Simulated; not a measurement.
# Ni4F8, r2SCAN +U: a self-consistent calculation at fixed positions

Program: an electronic-structure code (development build), plane waves with its own PAW datasets. The cell is a known structure type with other elements put in, at an estimated volume. It was generated, and needn't be a real material.

## Input

Lengths are in Å, energies in eV and positions fractional. Keys for the starting density, mixing and convergence are left out.

```yaml
crystal:
  lattice:
    - [4.68898999, 4.68898999, 0.0]
    - [4.68898999, -4.68898999, 0.0]
    - [0.0, 0.0, 3.3058156]
  atoms:
    - { symbol: Ni, position: [0.0, 0.0, 0.0] }
    - { symbol: Ni, position: [0.5, 0.5, 0.0] }
    - { symbol: Ni, position: [0.0, 0.5, 0.5] }
    - { symbol: Ni, position: [0.5, 0.0, 0.5] }
    - { symbol: F, position: [0.301, 0.0, 0.0] }
    - { symbol: F, position: [0.801, 0.5, 0.0] }
    - { symbol: F, position: [0.0, 0.199, 0.5] }
    - { symbol: F, position: [0.5, 0.699, 0.5] }
    - { symbol: F, position: [0.199, 0.5, 0.0] }
    - { symbol: F, position: [0.699, 0.0, 0.0] }
    - { symbol: F, position: [0.0, 0.801, 0.5] }
    - { symbol: F, position: [0.5, 0.301, 0.5] }
kpoints:
  mp_grid: { grid: [3, 3, 5], shift: [0.0, 0.0, 0.5] }
magnetization:
  spin_polarized: true
scf:
  occupations: { method: fermi_dirac }
hamiltonian:
  pseudopotentials: { kind: paw }
  xc: r2scan
  hubbard:
    projectors: all-electron-ortho-atomic
    sites: [{ species: Ni, l: d, u: 2.68, j: 0.71 }]
basis:
  ecutwfc: 500
```

## Result

- Free energy: -29862.8143 eV per cell, -2488.5679 eV per atom (its zero depends on the PAW datasets)
- Energy extrapolated to zero smearing: -29862.8143 eV per cell
- Valence electrons: 128
- k-points at the start of the run: 23 (the crystal's symmetry wasn't imposed)
- Spin: collinear
- Total spin moment of the cell: about 0.0 μB

Electrons near each atom are the smooth valence density's integral over a sphere (radii in Å: Ni 1.38, F 0.96). The spheres may overlap, only waves up to 11 Å⁻¹ are summed, and the values aren't ionic charges. The spin moments are the program's own, from other spheres that don't overlap.

| Atom | Electrons | Spin moment, μB |
|---|---|---|
| Ni 1 | 17.25 | -1.76 |
| Ni 2 | 17.25 | -1.76 |
| Ni 3 | 17.25 | 1.76 |
| Ni 4 | 17.25 | 1.76 |
| F 5 | 6.75 | 0.02 |
| F 6 | 6.75 | 0.02 |
| F 7 | 6.75 | -0.02 |
| F 8 | 6.75 | -0.02 |
| F 9 | 6.75 | 0.02 |
| F 10 | 6.75 | 0.02 |
| F 11 | 6.75 | -0.02 |
| F 12 | 6.75 | -0.02 |

Long-wave Fourier components of the smooth valence density, as its integral over the cell times exp(-iG·r), in electrons:

| h k l | d, Å | Re | Im |
|---|---|---|---|
| 0 2 0 | 3.316 | 60.1 | 0.00 |
| 2 0 0 | 3.316 | 60.1 | 0.00 |
| 1 1 1 | 2.702 | 37.9 | 0.00 |
| 1 1 -1 | 2.702 | 37.9 | 0.00 |
| 1 -1 1 | 2.702 | 37.9 | 0.00 |
| 1 -1 -1 | 2.702 | 37.9 | 0.00 |
| 2 2 0 | 2.345 | 17.3 | 0.00 |
| 2 -2 0 | 2.345 | 17.3 | 0.00 |
| 0 2 1 | 2.341 | 33.6 | 0.00 |
| 0 2 -1 | 2.341 | 33.6 | 0.00 |
| 2 0 1 | 2.341 | -33.6 | 0.00 |
| 2 0 -1 | 2.341 | -33.6 | 0.00 |
| 1 3 0 | 2.097 | -19.0 | 0.00 |
| 1 -3 0 | 2.097 | -19.0 | 0.00 |

This state isn't known to be the ground state.
